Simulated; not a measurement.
# ReO6Ba2Ca, revPBE: a self-consistent calculation at fixed positions

Program: an electronic-structure code (development build), plane waves with its own PAW datasets. The cell matches entry 1529017 of the Crystallography Open Database, at 1.001 times its volume per atom.

## Input

Lengths are in Å, energies in eV and positions fractional. Keys for the starting density, mixing and convergence are left out.

```yaml
crystal:
  lattice:
    - [0.0, 4.186401, 4.186401]
    - [4.186401, 0.0, 4.186401]
    - [4.186401, 4.186401, 0.0]
  atoms:
    - { symbol: Re, position: [0.0, 0.0, 0.0] }
    - { symbol: O, position: [0.767, 0.233, 0.233] }
    - { symbol: O, position: [0.233, 0.767, 0.233] }
    - { symbol: O, position: [0.233, 0.767, 0.767] }
    - { symbol: O, position: [0.767, 0.233, 0.767] }
    - { symbol: O, position: [0.233, 0.233, 0.767] }
    - { symbol: O, position: [0.767, 0.767, 0.233] }
    - { symbol: Ba, position: [0.25, 0.25, 0.25] }
    - { symbol: Ba, position: [0.75, 0.75, 0.75] }
    - { symbol: Ca, position: [0.5, 0.5, 0.5] }
kpoints:
  mp_grid: { grid: [4, 4, 4], shift: [0.0, 0.0, 0.0] }
magnetization:
  spin_polarized: false
scf:
  occupations: { method: fermi_dirac }
  lower_state_search: "off"
hamiltonian:
  pseudopotentials: { kind: paw }
  xc: revpbe
basis:
  ecutwfc: 420
```

## Result

- Free energy: -28032.3342 eV per cell, -2803.2334 eV per atom (its zero depends on the PAW datasets)
- Energy extrapolated to zero smearing: -28032.2607 eV per cell
- Valence electrons: 81
- k-points at the start of the run: 8
- Spin: not polarised

Electrons near each atom are the smooth valence density's integral over a sphere (radii in Å: Re 1.40, O 0.95, Ba 1.40, Ca 1.40). The spheres may overlap, only waves up to 11 Å⁻¹ are summed, and the values aren't ionic charges.

| Atom | Electrons |
|---|---|
| Re 1 | 14.42 |
| O 2 | 5.71 |
| O 3 | 5.71 |
| O 4 | 5.71 |
| O 5 | 5.71 |
| O 6 | 5.71 |
| O 7 | 5.71 |
| Ba 8 | 7.37 |
| Ba 9 | 7.37 |
| Ca 10 | 8.91 |

Long-wave Fourier components of the smooth valence density, as the integral over the cell of the density times exp(-iG·r), in electrons:

| h k l | d, Å | Re | Im |
|---|---|---|---|
| 0 0 1 | 4.834 | 7.15 | 0.00 |
| 0 1 0 | 4.834 | 7.15 | 0.00 |
| 1 0 0 | 4.834 | 7.15 | 0.00 |
| 1 1 1 | 4.834 | 7.15 | 0.00 |
| 0 1 1 | 4.186 | 17.4 | 0.00 |
| 1 0 1 | 4.186 | 17.4 | 0.00 |
| 1 1 0 | 4.186 | 17.4 | 0.00 |
| 0 1 -1 | 2.960 | 11.6 | 0.00 |
| 1 0 -1 | 2.960 | 11.6 | 0.00 |
| 1 1 2 | 2.960 | 11.6 | 0.00 |
| 1 2 1 | 2.960 | 11.6 | 0.00 |
| 1 -1 0 | 2.960 | 11.6 | 0.00 |
| 2 1 1 | 2.960 | 11.6 | 0.00 |
| 0 1 2 | 2.525 | 0.86 | 0.00 |

This state isn't known to be the ground state.
